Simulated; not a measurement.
# Mn4Co4Si4, a composed functional: a self-consistent calculation at fixed positions

Program: an electronic-structure code (development build), plane waves with its own PAW datasets. The cell matches entry 1009071 of the Crystallography Open Database, at 0.989 times its volume per atom.

## Input

Lengths are in Å, energies in eV and positions fractional. Keys for the starting density, mixing and convergence are left out.

```yaml
crystal:
  lattice:
    - [5.79721712, 0.0, 0.0]
    - [0.0, 3.67718309, 0.0]
    - [0.0, 0.0, 6.82734643]
  atoms:
    - { symbol: Mn, position: [0.0068, 0.25, 0.1806] }
    - { symbol: Mn, position: [0.4932, 0.75, 0.6806] }
    - { symbol: Mn, position: [0.5068, 0.25, 0.3194] }
    - { symbol: Mn, position: [0.9932, 0.75, 0.8194] }
    - { symbol: Co, position: [0.1372, 0.25, 0.5526] }
    - { symbol: Co, position: [0.3628, 0.75, 0.0526] }
    - { symbol: Co, position: [0.6372, 0.25, 0.9474] }
    - { symbol: Co, position: [0.8628, 0.75, 0.4474] }
    - { symbol: Si, position: [0.7493, 0.25, 0.6181] }
    - { symbol: Si, position: [0.7507, 0.75, 0.1181] }
    - { symbol: Si, position: [0.2493, 0.25, 0.8819] }
    - { symbol: Si, position: [0.2507, 0.75, 0.3819] }
kpoints:
  mp_grid: { grid: [3, 5, 3], shift: [0.0, 0.5, 0.0] }
magnetization:
  spin_polarized: false
scf:
  occupations: { method: fermi_dirac }
  lower_state_search: "off"
hamiltonian:
  pseudopotentials: { kind: paw }
  xc: { exchange: rpw86, correlation: lyp }
basis:
  ecutwfc: 420
```

## Result

- Free energy: -38900.6326 eV per cell, -3241.7194 eV per atom (its zero depends on the PAW datasets)
- Energy extrapolated to zero smearing: -38900.3482 eV per cell
- Valence electrons: 144
- k-points at the start of the run: 12
- Spin: not polarised

Electrons near each atom are the smooth valence density's integral over a sphere (radii in Å: Mn 1.40, Co 1.39, Si 1.40). The spheres may overlap, only waves up to 11 Å⁻¹ are summed, and the values aren't ionic charges.

| Atom | Electrons |
|---|---|
| Mn 1 | 14.66 |
| Mn 2 | 14.66 |
| Mn 3 | 14.66 |
| Mn 4 | 14.66 |
| Co 5 | 17.24 |
| Co 6 | 17.24 |
| Co 7 | 17.24 |
| Co 8 | 17.24 |
| Si 9 | 4.04 |
| Si 10 | 4.04 |
| Si 11 | 4.04 |
| Si 12 | 4.04 |

Long-wave Fourier components of the smooth valence density, as its integral over the cell times exp(-iG·r), in electrons:

| h k l | d, Å | Re | Im |
|---|---|---|---|
| 1 0 1 | 4.419 | -15.0 | 0.00 |
| 1 0 -1 | 4.419 | -15.0 | 0.00 |
| 0 0 2 | 3.414 | 14.2 | 0.00 |
| 0 1 1 | 3.237 | -18.8 | 0.00 |
| 0 1 -1 | 3.237 | 18.8 | 0.00 |
| 1 0 2 | 2.942 | -20.4 | 0.00 |
| 1 0 -2 | 2.942 | 20.4 | 0.00 |
| 2 0 0 | 2.899 | 29.1 | 0.00 |
| 1 1 1 | 2.827 | 31.7 | 0.00 |
| 1 1 -1 | 2.827 | 31.7 | 0.00 |
| 1 -1 1 | 2.827 | -31.7 | 0.00 |
| 1 -1 -1 | 2.827 | -31.7 | 0.00 |
| 2 0 1 | 2.668 | 12.4 | 0.00 |
| 2 0 -1 | 2.668 | -12.4 | 0.00 |

This state isn't known to be the ground state.
